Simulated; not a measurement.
# TbPb, a composed functional +U: a self-consistent calculation at fixed positions

Program: an electronic-structure code (development build), plane waves with its own PAW datasets. The cell is a known structure type with other elements put in, then strained and with its atoms displaced. It was generated, and needn't be a real material.

## Input

Lengths are in Å, energies in eV and positions fractional. Keys for the starting density, mixing and convergence are left out.

```yaml
crystal:
  lattice:
    - [0.089839, 3.152936, 3.194847]
    - [3.154955, -0.026949, 3.311636]
    - [3.138964, 3.253733, -0.010958]
  atoms:
    - { symbol: Tb, position: [0.991198, 0.952283, 0.948631] }
    - { symbol: Pb, position: [0.504324, 0.508371, 0.444812] }
kpoints:
  mp_grid: { grid: [5, 5, 5], shift: [0.5, 0.5, 0.0] }
magnetization:
  spin_polarized: false
scf:
  occupations: { method: fermi_dirac }
hamiltonian:
  pseudopotentials: { kind: paw }
  xc:
    exchange: { pbe: { weight: 1.0, kappa: 0.49, mu: 0.241 } }
    correlation: lda
  hubbard:
    projectors: all-electron-ortho-atomic
    sites: [{ species: Tb, l: f, u_eff: 5.42 }]
basis:
  ecutwfc: 420
```

## Result

- Free energy: -22041.9409 eV per cell, -11020.9705 eV per atom (its zero depends on the PAW datasets)
- Energy extrapolated to zero smearing: -22041.8804 eV per cell
- Valence electrons: 33
- k-points at the start of the run: 63
- Spin: not polarised

Electrons near each atom are the smooth valence density's integral over a sphere (radii in Å: Tb 1.40, Pb 1.40). The spheres may overlap, only waves up to 11 Å⁻¹ are summed, and the values aren't ionic charges.

| Atom | Electrons |
|---|---|
| Tb 1 | 16.76 |
| Pb 2 | 12.26 |

Eigenvalues of the Hubbard occupation matrices (for one spin):

- Tb 1 4f: 0.01 0.01 0.11 1.00 1.00 1.00 1.00

Long-wave Fourier components of the smooth valence density, as its integral over the cell times exp(-iG·r), in electrons:

| h k l | d, Å | Re | Im |
|---|---|---|---|
| 0 1 0 | 3.742 | 3.56 | 4.44 |
| 0 0 1 | 3.718 | 4.00 | 1.10 |
| 1 1 1 | 3.706 | 1.51 | 5.92 |
| 1 0 0 | 3.566 | 4.08 | 0.96 |
| 1 1 0 | 3.255 | 19.6 | 3.59 |
| 1 0 1 | 3.214 | 18.9 | 7.00 |
| 0 1 1 | 3.100 | 17.0 | 9.11 |
| 0 1 -1 | 2.334 | 14.2 | -2.30 |
| 1 2 1 | 2.284 | 10.1 | 8.59 |
| 1 1 2 | 2.259 | 9.02 | 10.4 |
| 2 1 1 | 2.243 | 11.5 | 7.14 |
| 1 0 -1 | 2.208 | 13.0 | -4.11 |
| 1 -1 0 | 2.205 | 13.4 | -1.97 |
| 1 2 0 | 1.988 | 1.98 | 5.22 |

This state isn't known to be the ground state.
